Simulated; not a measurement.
# AuOK3, a composed functional: a self-consistent calculation at fixed positions

Program: an electronic-structure code (development build), plane waves with its own PAW datasets. The cell is strained, with displaced atoms. It was generated, and needn't be a real material.

## Input

Lengths are in Å, energies in eV and positions fractional. Keys for the starting density, mixing and convergence are left out.

```yaml
crystal:
  lattice:
    - [5.308286, 0.147857, 0.050192]
    - [0.147857, 5.126449, 0.09667]
    - [0.050192, 0.09667, 5.28359]
  atoms:
    - { symbol: Au, position: [0.96829, 0.987628, 0.992935] }
    - { symbol: O, position: [0.541593, 0.471194, 0.49154] }
    - { symbol: K, position: [0.471432, 0.461919, 0.944277] }
    - { symbol: K, position: [0.991798, 0.489182, 0.433241] }
    - { symbol: K, position: [0.485148, 0.996017, 0.50805] }
kpoints:
  mp_grid: { grid: [2, 2, 2], shift: [0, 0, 0] }
magnetization:
  spin_polarized: false
scf:
  occupations: { method: fermi_dirac }
hamiltonian:
  pseudopotentials: { kind: paw }
  xc:
    exchange: hjs_pbesol
    correlation: pbesol
    exx: { coeff: 0.161, omega: 0.272 }
basis:
  ecutwfc: 420
```

## Result

The hybrid ran on the mesh above. Its free energy and density were then corrected to a 4×4×4 mesh, by adding the change that a PBEsol run showed between the two meshes.

- Free energy: -18156.9972 eV per cell, -3631.3994 eV per atom (its zero depends on the PAW datasets)
- Valence electrons: 52
- k-points at the start of the run: 8
- Spin: not polarised

Electrons near each atom are the smooth valence density's integral over a sphere (radii in Å: Au 1.40, O 0.95, K 1.40). The spheres may overlap, only waves up to 11 Å⁻¹ are summed, and the values aren't ionic charges.

| Atom | Electrons |
|---|---|
| Au 1 | 17.78 |
| O 2 | 5.56 |
| K 3 | 7.90 |
| K 4 | 7.90 |
| K 5 | 7.90 |

Long-wave Fourier components of the smooth valence density, as the integral over the cell of the density times exp(-iG·r), in electrons:

| h k l | d, Å | Re | Im |
|---|---|---|---|
| 1 0 0 | 5.301 | 3.16 | 3.18 |
| 0 0 1 | 5.280 | 3.32 | 0.27 |
| 0 1 0 | 5.118 | 3.33 | -1.78 |
| 1 1 0 | 3.790 | 12.4 | 4.43 |
| 1 0 1 | 3.774 | 14.3 | -3.23 |
| 0 1 1 | 3.744 | 13.4 | 2.59 |
| 1 0 -1 | 3.709 | 13.2 | 4.49 |
| 0 1 -1 | 3.610 | 12.7 | -0.74 |
| 1 -1 0 | 3.583 | 12.4 | -1.22 |
| 1 1 1 | 3.138 | 20.5 | 10.7 |
| 1 1 -1 | 3.023 | 22.0 | 3.07 |
| 1 -1 -1 | 2.984 | 21.9 | -0.47 |
| 1 -1 1 | 2.946 | 21.6 | 7.06 |
| 2 0 0 | 2.651 | 26.2 | 4.80 |

This state isn't known to be the ground state.
